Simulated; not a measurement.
# Cs2F6YK, a composed functional: a self-consistent calculation at fixed positions

Program: an electronic-structure code (development build), plane waves with its own PAW datasets. The cell is a known structure type with other elements put in, then strained and with its atoms displaced. It was generated, and needn't be a real material.

## Input

Lengths are in Å, energies in eV and positions fractional. Keys for the starting density, mixing and convergence are left out.

```yaml
crystal:
  lattice:
    - [0.010447, 4.88253, 4.724417]
    - [4.714155, 0.062718, 4.672145]
    - [4.743199, 4.859303, 0.033675]
  atoms:
    - { symbol: Cs, position: [0.254676, 0.243792, 0.240686] }
    - { symbol: Cs, position: [0.74389, 0.735557, 0.766605] }
    - { symbol: F, position: [0.777221, 0.232261, 0.217626] }
    - { symbol: F, position: [0.228924, 0.773196, 0.208882] }
    - { symbol: F, position: [0.225495, 0.781977, 0.775751] }
    - { symbol: F, position: [0.783545, 0.227055, 0.767539] }
    - { symbol: F, position: [0.224799, 0.222682, 0.772582] }
    - { symbol: F, position: [0.783732, 0.77856, 0.212242] }
    - { symbol: "Y", position: [0.008234, 0.001745, 0.989231] }
    - { symbol: K, position: [0.493154, 0.52775, 0.487506] }
kpoints:
  mp_grid: { grid: [3, 4, 4], shift: [0.5, 0.5, 0.5] }
magnetization:
  spin_polarized: false
scf:
  occupations: { method: fermi_dirac }
  lower_state_search: "off"
hamiltonian:
  pseudopotentials: { kind: paw }
  xc: { exchange: pbe, correlation: pbe }
basis:
  ecutwfc: 420
```

## Result

- Free energy: -21594.5658 eV per cell, -2159.4566 eV per atom (its zero depends on the PAW datasets)
- Energy extrapolated to zero smearing: -21594.5658 eV per cell
- Valence electrons: 80
- k-points at the start of the run: 24
- Spin: not polarised

Electrons near each atom are the smooth valence density's integral over a sphere (radii in Å: Cs 1.40, F 0.96, Y 1.40, K 1.40). The spheres may overlap, only waves up to 11 Å⁻¹ are summed, and the values aren't ionic charges.

| Atom | Electrons |
|---|---|
| Cs 1 | 6.68 |
| Cs 2 | 6.68 |
| F 3 | 6.71 |
| F 4 | 6.72 |
| F 5 | 6.74 |
| F 6 | 6.71 |
| F 7 | 6.74 |
| F 8 | 6.73 |
| Y 9 | 9.39 |
| K 10 | 7.87 |

Long-wave Fourier components of the smooth valence density, as its integral over the cell times exp(-iG·r), in electrons:

| h k l | d, Å | Re | Im |
|---|---|---|---|
| 1 1 1 | 5.521 | 8.19 | 0.45 |
| 1 0 0 | 5.506 | 7.50 | -0.87 |
| 0 0 1 | 5.470 | 9.40 | 0.30 |
| 0 1 0 | 5.426 | 7.12 | 1.00 |
| 1 0 1 | 4.839 | 17.3 | 1.17 |
| 0 1 1 | 4.723 | 17.1 | 1.14 |
| 1 1 0 | 4.681 | 17.3 | -2.96 |
| 2 1 1 | 3.395 | 8.86 | -0.27 |
| 1 1 2 | 3.394 | 8.94 | 0.47 |
| 1 -1 0 | 3.366 | 8.19 | 0.28 |
| 0 1 -1 | 3.334 | 8.17 | -0.59 |
| 1 0 -1 | 3.332 | 8.37 | -0.89 |
| 1 2 1 | 3.318 | 8.08 | 0.62 |
| 2 1 2 | 2.923 | -1.31 | -0.60 |

This state isn't known to be the ground state.
